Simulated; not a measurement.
# Rb2PtCl6, a composed functional: a self-consistent calculation at fixed positions

Program: an electronic-structure code (development build), plane waves with its own PAW datasets. The cell is a slab in vacuum. It was generated, and needn't be a real material.

## Input

Lengths are in Å, energies in eV and positions fractional. Keys for the starting density, mixing and convergence are left out.

```yaml
crystal:
  lattice:
    - [6.91607, 0.0, 0.0]
    - [3.55492, 5.909939, 0.0]
    - [0.0, 0.0, 19.92995783]
  atoms:
    - { symbol: Rb, position: [0.471395, 0.508735, 0.57350637] }
    - { symbol: Rb, position: [0.814153, 0.822567, 0.43426494] }
    - { symbol: Pt, position: [0.122932, 0.15329, 0.50348595] }
    - { symbol: Cl, position: [0.465537, 0.040384, 0.55765651] }
    - { symbol: Cl, position: [0.318963, 0.361003, 0.42649363] }
    - { symbol: Cl, position: [0.872605, 0.320807, 0.42921584] }
    - { symbol: Cl, position: [0.012589, 0.017257, 0.56424036] }
    - { symbol: Cl, position: [0.99881, 0.507897, 0.56529532] }
    - { symbol: Cl, position: [0.337605, 0.806951, 0.43473963] }
kpoints:
  mp_grid: { grid: [3, 3, 1], shift: [0.0, 0.0, 0.0] }
magnetization:
  spin_polarized: false
scf:
  occupations: { method: fermi_dirac }
  lower_state_search: "off"
hamiltonian:
  pseudopotentials: { kind: paw }
  xc: { exchange: pbe, correlation: lyp }
efield:
  axis: 3
  dipole_correction: true
basis:
  ecutwfc: 420
```

## Result

- Free energy: -25534.3166 eV per cell, -2837.1463 eV per atom (its zero depends on the PAW datasets)
- Energy extrapolated to zero smearing: -25534.3062 eV per cell
- Valence electrons: 78
- k-points at the start of the run: 5
- Spin: not polarised

Electrons near each atom are the smooth valence density's integral over a sphere (radii in Å: Rb 1.40, Pt 1.40, Cl 1.28). The spheres may overlap, only waves up to 11 Å⁻¹ are summed, and the values aren't ionic charges.

| Atom | Electrons |
|---|---|
| Rb 1 | 7.44 |
| Rb 2 | 7.45 |
| Pt 3 | 17.62 |
| Cl 4 | 6.26 |
| Cl 5 | 6.14 |
| Cl 6 | 6.41 |
| Cl 7 | 6.85 |
| Cl 8 | 6.17 |
| Cl 9 | 6.14 |

Long-wave Fourier components of the smooth valence density, as its integral over the cell times exp(-iG·r), in electrons:

| h k l | d, Å | Re | Im |
|---|---|---|---|
| 0 0 1 | 19.930 | -71.5 | -0.16 |
| 0 0 2 | 9.965 | 54.1 | 0.04 |
| 0 0 3 | 6.643 | -31.2 | 0.47 |
| 1 1 0 | 6.012 | -3.20 | -14.4 |
| 1 0 0 | 5.926 | 11.4 | -13.6 |
| 0 1 0 | 5.910 | 6.28 | -12.2 |
| 1 1 1 | 5.756 | 3.83 | 15.8 |
| 1 1 -1 | 5.756 | 2.73 | 13.0 |
| 1 0 1 | 5.681 | -9.95 | 12.4 |
| 1 0 -1 | 5.681 | -12.5 | 13.7 |
| 0 1 1 | 5.666 | -5.69 | 11.8 |
| 0 1 -1 | 5.666 | -7.87 | 12.1 |
| 1 1 2 | 5.148 | -4.44 | -16.4 |
| 1 1 -2 | 5.148 | -2.48 | -11.9 |

This state isn't known to be the ground state.
